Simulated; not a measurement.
# S5InZn2, a composed functional: a self-consistent calculation at fixed positions

Program: an electronic-structure code (development build), plane waves with its own PAW datasets. The cell is a crystal's, with a point defect. It was generated, and needn't be a real material.

## Input

Lengths are in Å, energies in eV and positions fractional. Keys for the starting density, mixing and convergence are left out.

```yaml
crystal:
  lattice:
    - [3.89827, 0.001231, 0.002509]
    - [-1.948068, 3.372687, -0.002287]
    - [-1.938726, 1.119042, 15.619278]
  atoms:
    - { symbol: S, position: [0.580597, 0.38854, 0.813693] }
    - { symbol: S, position: [0.450005, 0.488988, 0.413401] }
    - { symbol: S, position: [0.749874, 0.23922, 0.220465] }
    - { symbol: S, position: [0.007797, 0.976764, 0.024951] }
    - { symbol: S, position: [0.839047, 0.090192, 0.595062] }
    - { symbol: In, position: [0.959814, 0.051448, 0.770108] }
    - { symbol: Zn, position: [0.717989, 0.334189, 0.075463] }
    - { symbol: Zn, position: [0.561744, 0.453146, 0.567842] }
kpoints:
  mp_grid: { grid: [5, 5, 2], shift: [0.5, 0.5, 0.0] }
magnetization:
  spin_polarized: false
scf:
  occupations: { method: fermi_dirac }
  lower_state_search: "off"
hamiltonian:
  pseudopotentials: { kind: paw }
  xc: { exchange: r2scan, correlation: pbesol }
total_charge: -2
basis:
  ecutwfc: 500
```

## Result

- Free energy: -16815.6031 eV per cell, -2101.9504 eV per atom (its zero depends on the PAW datasets)
- Energy extrapolated to zero smearing: -16815.5051 eV per cell
- Valence electrons: 69
- k-points at the start of the run: 26
- Spin: not polarised

Electrons near each atom are the smooth valence density's integral over a sphere (radii in Å: S 1.32, In 1.40, Zn 1.40). The spheres may overlap, only waves up to 11 Å⁻¹ are summed, and the values aren't ionic charges.

| Atom | Electrons |
|---|---|
| S 1 | 5.74 |
| S 2 | 5.11 |
| S 3 | 5.13 |
| S 4 | 5.48 |
| S 5 | 5.59 |
| In 6 | 11.86 |
| Zn 7 | 11.50 |
| Zn 8 | 11.64 |

Long-wave Fourier components of the smooth valence density, as its integral over the cell times exp(-iG·r), in electrons:

| h k l | d, Å | Re | Im |
|---|---|---|---|
| 0 0 1 | 15.621 | 0.65 | 10.8 |
| 0 0 2 | 7.810 | 3.48 | -14.5 |
| 0 0 3 | 5.207 | -6.54 | -10.1 |
| 0 0 4 | 3.905 | 4.61 | -25.3 |
| 1 0 0 | 3.368 | -2.90 | 20.4 |
| 1 -1 -1 | 3.365 | -7.48 | -19.5 |
| 0 1 0 | 3.365 | -4.63 | -19.5 |
| 1 0 -1 | 3.341 | 10.0 | -0.08 |
| 1 -1 0 | 3.341 | 11.4 | -6.57 |
| 0 1 1 | 3.339 | 7.41 | 2.27 |
| 1 0 1 | 3.245 | 10.0 | 9.07 |
| 0 1 -1 | 3.242 | 7.27 | -10.3 |
| 1 -1 -2 | 3.241 | 6.17 | -14.0 |
| 1 -1 1 | 3.176 | -14.0 | 10.0 |

This state isn't known to be the ground state.
